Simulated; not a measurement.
# OAsC2H7, ωPBEh: a self-consistent calculation at fixed positions

Program: an electronic-structure code (development build), plane waves with its own PAW datasets. The system is an isolated atom, molecule or cluster in a periodic box.

## Input

Lengths are in Å, energies in eV and positions fractional. Keys for the starting density, mixing and convergence are left out.

```yaml
crystal:
  lattice:
    - [13.066621, 0.0, 0.0]
    - [0.0, 13.042379, 0.0]
    - [0.0, 0.0, 13.830701]
  atoms:
    - { symbol: O, position: [0.601027783, 0.430502074, 0.636842587] }
    - { symbol: As, position: [0.465744617, 0.455283954, 0.625426378] }
    - { symbol: C, position: [0.453468741, 0.457812415, 0.484153232] }
    - { symbol: C, position: [0.521245322, 0.533631434, 0.437088766] }
    - { symbol: H, position: [0.617330952, 0.394268841, 0.567565647] }
    - { symbol: H, position: [0.473285664, 0.564254357, 0.638471592] }
    - { symbol: H, position: [0.382669048, 0.474020567, 0.465671498] }
    - { symbol: H, position: [0.471268473, 0.383380309, 0.445644673] }
    - { symbol: H, position: [0.509911703, 0.616619691, 0.471028441] }
    - { symbol: H, position: [0.514557904, 0.539267071, 0.361528408] }
    - { symbol: H, position: [0.605972674, 0.523905501, 0.455223391] }
kpoints:
  mp_grid: { grid: [1, 1, 1], shift: [0, 0, 0] }
magnetization:
  spin_polarized: false
scf:
  occupations: { method: fixed }
hamiltonian:
  pseudopotentials: { kind: paw }
  xc: wpbeh
basis:
  ecutwfc: 420
```

## Result

- Free energy: -6037.3883 eV per cell, -548.8535 eV per atom (its zero depends on the PAW datasets)
- Valence electrons: 36
- k-points at the start of the run: 1
- Spin: not polarised

Electrons near each atom are the smooth valence density's integral over a sphere (radii in Å: O 0.95, As 1.40, C 1.06, H 0.66). The spheres may overlap, only waves up to 11 Å⁻¹ are summed, and the values aren't ionic charges.

| Atom | Electrons |
|---|---|
| O 1 | 5.77 |
| As 2 | 14.78 |
| C 3 | 4.66 |
| C 4 | 4.60 |
| H 5 | 0.80 |
| H 6 | 0.78 |
| H 7 | 1.03 |
| H 8 | 0.83 |
| H 9 | 0.78 |
| H 10 | 0.93 |
| H 11 | 0.82 |

Long-wave Fourier components of the smooth valence density, as the integral over the cell of the density times exp(-iG·r), in electrons:

| h k l | d, Å | Re | Im |
|---|---|---|---|
| 0 0 1 | 13.831 | -27.5 | 12.6 |
| 1 0 0 | 13.067 | -32.7 | 0.26 |
| 0 1 0 | 13.042 | -32.9 | -6.76 |
| 1 0 1 | 9.498 | 24.5 | -11.0 |
| 1 0 -1 | 9.498 | 25.5 | 11.3 |
| 0 1 1 | 9.489 | 30.2 | -6.78 |
| 0 1 -1 | 9.489 | 20.1 | 16.2 |
| 1 1 0 | 9.231 | 30.2 | 5.79 |
| 1 -1 0 | 9.231 | 29.6 | -5.85 |
| 1 1 1 | 7.678 | -27.0 | 6.78 |
| 1 1 -1 | 7.678 | -18.8 | -15.5 |
| 1 -1 1 | 7.678 | -18.2 | 13.2 |
| 1 -1 -1 | 7.678 | -27.7 | -5.59 |
| 0 0 2 | 6.915 | 8.39 | -15.0 |

This state isn't known to be the ground state.
